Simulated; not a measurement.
# As4Mn4Yb2, PBE +U: a self-consistent calculation at fixed positions

Program: an electronic-structure code (development build), plane waves with its own PAW datasets. The cell is strained, with displaced atoms. It was generated, and needn't be a real material.

## Input

Lengths are in Å, energies in eV and positions fractional. Keys for the starting density, mixing and convergence are left out.

```yaml
crystal:
  lattice:
    - [6.273288, 3.511825, 0.061138]
    - [-2.12362, 3.568159, -0.125267]
    - [0.153588, -0.149688, 6.698448]
  atoms:
    - { symbol: As, position: [0.189006, 0.473565, 0.234281] }
    - { symbol: As, position: [0.66298, 0.008483, 0.260966] }
    - { symbol: As, position: [0.324278, 0.956987, 0.742399] }
    - { symbol: As, position: [0.830329, 0.532692, 0.727901] }
    - { symbol: Mn, position: [0.147994, 0.485341, 0.645694], spin: 4.5 }
    - { symbol: Mn, position: [0.677508, 0.014374, 0.644022], spin: 4.5 }
    - { symbol: Mn, position: [0.344288, 0.949899, 0.351722], spin: 4.5 }
    - { symbol: Mn, position: [0.823171, 0.49339, 0.374963], spin: 4.5 }
    - { symbol: Yb, position: [0.966854, 0.997008, 0.00491], spin: 1.0 }
    - { symbol: Yb, position: [0.522399, 0.477247, 0.966018], spin: 1.0 }
kpoints:
  mp_grid: { grid: [3, 4, 3], shift: [0.0, 0.5, 0.5] }
magnetization:
  spin_polarized: true
scf:
  occupations: { method: fermi_dirac, width: 0.0402 }
hamiltonian:
  pseudopotentials: { kind: paw }
  xc: pbe
  hubbard:
    projectors: all-electron-ortho-atomic
    sites:
      - { species: Mn, l: d, u_eff: 4.19 }
      - { species: Yb, l: f, u_eff: 5.27 }
basis:
  ecutwfc: 420
```

## Result

- Free energy: -62607.4021 eV per cell, -6260.7402 eV per atom (its zero depends on the PAW datasets)
- Energy extrapolated to zero smearing: -62607.4019 eV per cell
- Valence electrons: 168
- k-points at the start of the run: 18
- Spin: collinear
- Total spin moment of the cell: about 0.0 μB

Electrons near each atom are the smooth valence density's integral over a sphere (radii in Å: As 1.40, Mn 1.40, Yb 1.40). The spheres may overlap, only waves up to 11 Å⁻¹ are summed, and the values aren't ionic charges. The spin moments are the program's own, from other spheres that don't overlap.

| Atom | Electrons | Spin moment, μB |
|---|---|---|
| As 1 | 14.31 | 0.02 |
| As 2 | 14.51 | 0.02 |
| As 3 | 14.37 | -0.01 |
| As 4 | 14.70 | -0.01 |
| Mn 5 | 14.21 | 4.10 |
| Mn 6 | 14.30 | 4.09 |
| Mn 7 | 14.26 | -4.07 |
| Mn 8 | 14.25 | -4.08 |
| Yb 9 | 22.20 | 0.00 |
| Yb 10 | 22.21 | 0.01 |

Long-wave Fourier components of the smooth valence density, as its integral over the cell times exp(-iG·r), in electrons:

| h k l | d, Å | Re | Im |
|---|---|---|---|
| 1 0 0 | 7.186 | -1.24 | 8.60 |
| 0 0 1 | 6.689 | 6.46 | 4.82 |
| 1 0 1 | 4.936 | -2.75 | 2.14 |
| 1 0 -1 | 4.857 | 2.00 | 0.81 |
| 0 1 0 | 4.145 | -0.42 | 1.71 |
| 1 -1 0 | 3.631 | -10.7 | 1.97 |
| 0 1 -1 | 3.623 | 4.33 | 2.08 |
| 2 0 0 | 3.593 | -13.4 | 2.78 |
| 1 1 0 | 3.551 | -4.24 | 1.82 |
| 0 1 1 | 3.432 | -1.82 | -8.47 |
| 0 0 2 | 3.344 | -17.6 | 1.79 |
| 1 -1 1 | 3.276 | 61.8 | 2.74 |
| 1 1 -1 | 3.195 | 38.5 | 6.33 |
| 2 0 1 | 3.187 | 41.2 | 3.89 |

This state isn't known to be the ground state.
